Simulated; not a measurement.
# As2O6Ba6B2, a composed functional: a self-consistent calculation at fixed positions

Program: an electronic-structure code (development build), plane waves with its own PAW datasets. The cell matches entry 8103921 of the Crystallography Open Database, at 0.979 times its volume per atom.

## Input

Lengths are in Å, energies in eV and positions fractional. Keys for the starting density, mixing and convergence are left out.

```yaml
crystal:
  lattice:
    - [5.488799, 0.0, 0.0]
    - [-2.7444, 4.753441, 0.0]
    - [0.0, 0.0, 13.509516]
  atoms:
    - { symbol: As, position: [0.0, 0.0, 0.0] }
    - { symbol: As, position: [0.0, 0.0, 0.5] }
    - { symbol: O, position: [0.5225, 0.045, 0.25] }
    - { symbol: O, position: [0.4775, 0.5225, 0.75] }
    - { symbol: O, position: [0.955, 0.4775, 0.25] }
    - { symbol: O, position: [0.4775, 0.955, 0.75] }
    - { symbol: O, position: [0.5225, 0.4775, 0.25] }
    - { symbol: O, position: [0.045, 0.5225, 0.75] }
    - { symbol: Ba, position: [0.33333, 0.66667, 0.09945] }
    - { symbol: Ba, position: [0.66666, 0.33333, 0.59945] }
    - { symbol: Ba, position: [0.33333, 0.66667, 0.40055] }
    - { symbol: Ba, position: [0.66667, 0.33334, 0.90055] }
    - { symbol: B, position: [0.33333, 0.66667, 0.75] }
    - { symbol: B, position: [0.66666, 0.33333, 0.25] }
    - { symbol: Ba, position: [0.0, 0.0, 0.25] }
    - { symbol: Ba, position: [0.0, 0.0, 0.75] }
kpoints:
  mp_grid: { grid: [4, 4, 2], shift: [0.0, 0.0, 0.0] }
magnetization:
  spin_polarized: false
scf:
  occupations: { method: fermi_dirac }
  lower_state_search: "off"
hamiltonian:
  pseudopotentials: { kind: paw }
  xc: { exchange: r2scan, correlation: pbe }
basis:
  ecutwfc: 500
```

## Result

- Free energy: -49261.7473 eV per cell, -3078.8592 eV per atom (its zero depends on the PAW datasets)
- Energy extrapolated to zero smearing: -49261.7472 eV per cell
- Valence electrons: 132
- k-points at the start of the run: 8
- Spin: not polarised

Electrons near each atom are the smooth valence density's integral over a sphere (radii in Å: As 1.40, O 0.95, Ba 1.40, B 1.15). The spheres may overlap, only waves up to 11 Å⁻¹ are summed, and the values aren't ionic charges.

| Atom | Electrons |
|---|---|
| As 1 | 14.11 |
| As 2 | 14.11 |
| O 3 | 5.92 |
| O 4 | 5.92 |
| O 5 | 5.92 |
| O 6 | 5.92 |
| O 7 | 5.92 |
| O 8 | 5.92 |
| Ba 9 | 7.36 |
| Ba 10 | 7.36 |
| Ba 11 | 7.36 |
| Ba 12 | 7.36 |
| B 13 | 5.45 |
| B 14 | 5.45 |
| Ba 15 | 7.42 |
| Ba 16 | 7.42 |

Long-wave Fourier components of the smooth valence density, as the integral over the cell of the density times exp(-iG·r), in electrons:

| h k l | d, Å | Re | Im |
|---|---|---|---|
| 0 0 2 | 6.755 | -17.5 | 0.00 |
| 1 -1 0 | 4.753 | 12.8 | 0.00 |
| 0 1 0 | 4.753 | 12.8 | 0.00 |
| 1 0 0 | 4.753 | 12.8 | 0.00 |
| 1 -1 1 | 4.484 | 2.57 | 0.00 |
| 1 -1 -1 | 4.484 | -2.57 | 0.00 |
| 0 1 1 | 4.484 | 2.57 | 0.00 |
| 0 1 -1 | 4.484 | -2.57 | 0.00 |
| 1 0 1 | 4.484 | -2.57 | 0.00 |
| 1 0 -1 | 4.484 | 2.57 | 0.00 |
| 1 0 2 | 3.887 | 22.8 | 0.00 |
| 1 0 -2 | 3.887 | 22.8 | 0.00 |
| 1 -1 2 | 3.887 | 22.8 | 0.00 |
| 1 -1 -2 | 3.887 | 22.8 | 0.00 |

This state isn't known to be the ground state.
